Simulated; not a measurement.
# PdLi2O2, r2SCANh: a self-consistent calculation at fixed positions

Program: an electronic-structure code (development build), plane waves with its own PAW datasets. The cell is strained, with displaced atoms. It was generated, and needn't be a real material.

## Input

Lengths are in Å, energies in eV and positions fractional. Keys for the starting density, mixing and convergence are left out.

```yaml
crystal:
  lattice:
    - [0.069316, 2.929849, -0.043244]
    - [3.848397, 0.087141, 0.002198]
    - [1.956108, 1.576478, -4.684554]
  atoms:
    - { symbol: Pd, position: [0.976703, 0.953008, 0.021184], spin: 1.0 }
    - { symbol: Li, position: [0.285907, 0.257523, 0.49001] }
    - { symbol: Li, position: [0.713703, 0.719382, 0.544266] }
    - { symbol: O, position: [0.654965, 0.185194, 0.736189] }
    - { symbol: O, position: [0.327815, 0.846445, 0.315125] }
kpoints:
  mp_grid: { grid: [4, 3, 2], shift: [0, 0, 0] }
magnetization:
  spin_polarized: true
scf:
  occupations: { method: fermi_dirac }
hamiltonian:
  pseudopotentials: { kind: paw }
  xc: r2scanh
basis:
  ecutwfc: 500
```

## Result

The hybrid ran on the mesh above. Its free energy and density were then corrected to a 6×5×4 mesh, by adding the change that an r2SCAN run showed between the two meshes.

- Free energy: -8533.9176 eV per cell, -1706.7835 eV per atom (its zero depends on the PAW datasets)
- Valence electrons: 36
- k-points at the start of the run: 14
- Spin: collinear, with every site's spin moment under 0.01 μB

Electrons near each atom are the smooth valence density's integral over a sphere (radii in Å: Pd 1.40, Li 1.40, O 0.95). The spheres may overlap, only waves up to 11 Å⁻¹ are summed, and the values aren't ionic charges.

| Atom | Electrons |
|---|---|
| Pd 1 | 17.72 |
| Li 2 | 3.86 |
| Li 3 | 4.25 |
| O 4 | 5.78 |
| O 5 | 5.78 |

Long-wave Fourier components of the smooth valence density, as the integral over the cell of the density times exp(-iG·r), in electrons:

| h k l | d, Å | Re | Im |
|---|---|---|---|
| 0 0 1 | 4.662 | 7.45 | -1.03 |
| 0 1 0 | 3.558 | 16.6 | 3.25 |
| 0 1 1 | 3.552 | 19.5 | 0.22 |
| 1 0 1 | 2.816 | 5.21 | 0.77 |
| 1 0 0 | 2.769 | 5.63 | 1.35 |
| 0 1 -1 | 2.420 | 2.14 | 3.67 |
| 0 1 2 | 2.415 | 4.18 | 2.82 |
| 1 1 1 | 2.383 | 5.09 | 4.25 |
| 0 0 2 | 2.331 | 5.89 | -1.06 |
| 1 -1 0 | 2.279 | 4.95 | -2.67 |
| 1 0 2 | 2.163 | 14.4 | -2.65 |
| 1 1 2 | 2.141 | 4.88 | 1.93 |
| 1 1 0 | 2.103 | 7.64 | 3.07 |
| 1 0 -1 | 2.100 | 15.1 | 3.71 |

This state isn't known to be the ground state.
